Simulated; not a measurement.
# Fe5Th, a composed functional: a self-consistent calculation at fixed positions

Program: an electronic-structure code (development build), plane waves with its own PAW datasets. The cell matches entry 1523005 of the Crystallography Open Database, at 1.026 times its volume per atom.

## Input

Lengths are in Å, energies in eV and positions fractional. Keys for the starting density, mixing and convergence are left out.

```yaml
crystal:
  lattice:
    - [5.165425, 0.0, 0.0]
    - [-2.582713, 4.473393, 0.0]
    - [0.0, 0.0, 4.087151]
  atoms:
    - { symbol: Fe, position: [0.3333, 0.6667, 0.0] }
    - { symbol: Fe, position: [0.6666, 0.3333, 0.0] }
    - { symbol: Fe, position: [0.5, 0.0, 0.5] }
    - { symbol: Fe, position: [0.5, 0.5, 0.5] }
    - { symbol: Fe, position: [0.0, 0.5, 0.5] }
    - { symbol: Th, position: [0.0, 0.0, 0.0] }
kpoints:
  mp_grid: { grid: [4, 4, 5], shift: [0.0, 0.0, 0.0] }
magnetization:
  spin_polarized: false
scf:
  occupations: { method: cold, width: 0.0784 }
  lower_state_search: "off"
hamiltonian:
  pseudopotentials: { kind: paw }
  xc: { exchange: { rpbe: 0.26, b88: 0.74 }, correlation: lda }
basis:
  ecutwfc: 420
```

## Result

- Free energy: -35954.8985 eV per cell, -5992.4831 eV per atom (its zero depends on the PAW datasets)
- Energy extrapolated to zero smearing: -35954.9015 eV per cell
- Valence electrons: 92
- k-points at the start of the run: 21
- Spin: not polarised

Electrons near each atom are the smooth valence density's integral over a sphere (radii in Å: Fe 1.40, Th 1.40). The spheres may overlap, only waves up to 11 Å⁻¹ are summed, and the values aren't ionic charges.

| Atom | Electrons |
|---|---|
| Fe 1 | 15.82 |
| Fe 2 | 15.82 |
| Fe 3 | 15.79 |
| Fe 4 | 15.79 |
| Fe 5 | 15.79 |
| Th 6 | 8.62 |

Long-wave Fourier components of the smooth valence density, as its integral over the cell times exp(-iG·r), in electrons:

| h k l | d, Å | Re | Im |
|---|---|---|---|
| 0 1 0 | 4.473 | -20.3 | 0.00 |
| 1 0 0 | 4.473 | -20.3 | 0.00 |
| 1 -1 0 | 4.473 | -20.3 | 0.00 |
| 0 0 1 | 4.087 | -6.90 | 0.00 |
| 0 1 1 | 3.017 | 3.88 | 0.00 |
| 0 1 -1 | 3.017 | 3.88 | 0.00 |
| 1 0 1 | 3.017 | 3.88 | 0.00 |
| 1 0 -1 | 3.017 | 3.88 | 0.00 |
| 1 -1 1 | 3.017 | 3.88 | 0.00 |
| 1 -1 -1 | 3.017 | 3.88 | 0.00 |
| 1 1 0 | 2.583 | 13.0 | 0.01 |
| 1 -2 0 | 2.583 | 13.0 | 0.01 |
| 2 -1 0 | 2.583 | 13.0 | 0.01 |
| 0 2 0 | 2.237 | 20.3 | 0.00 |

This state isn't known to be the ground state.
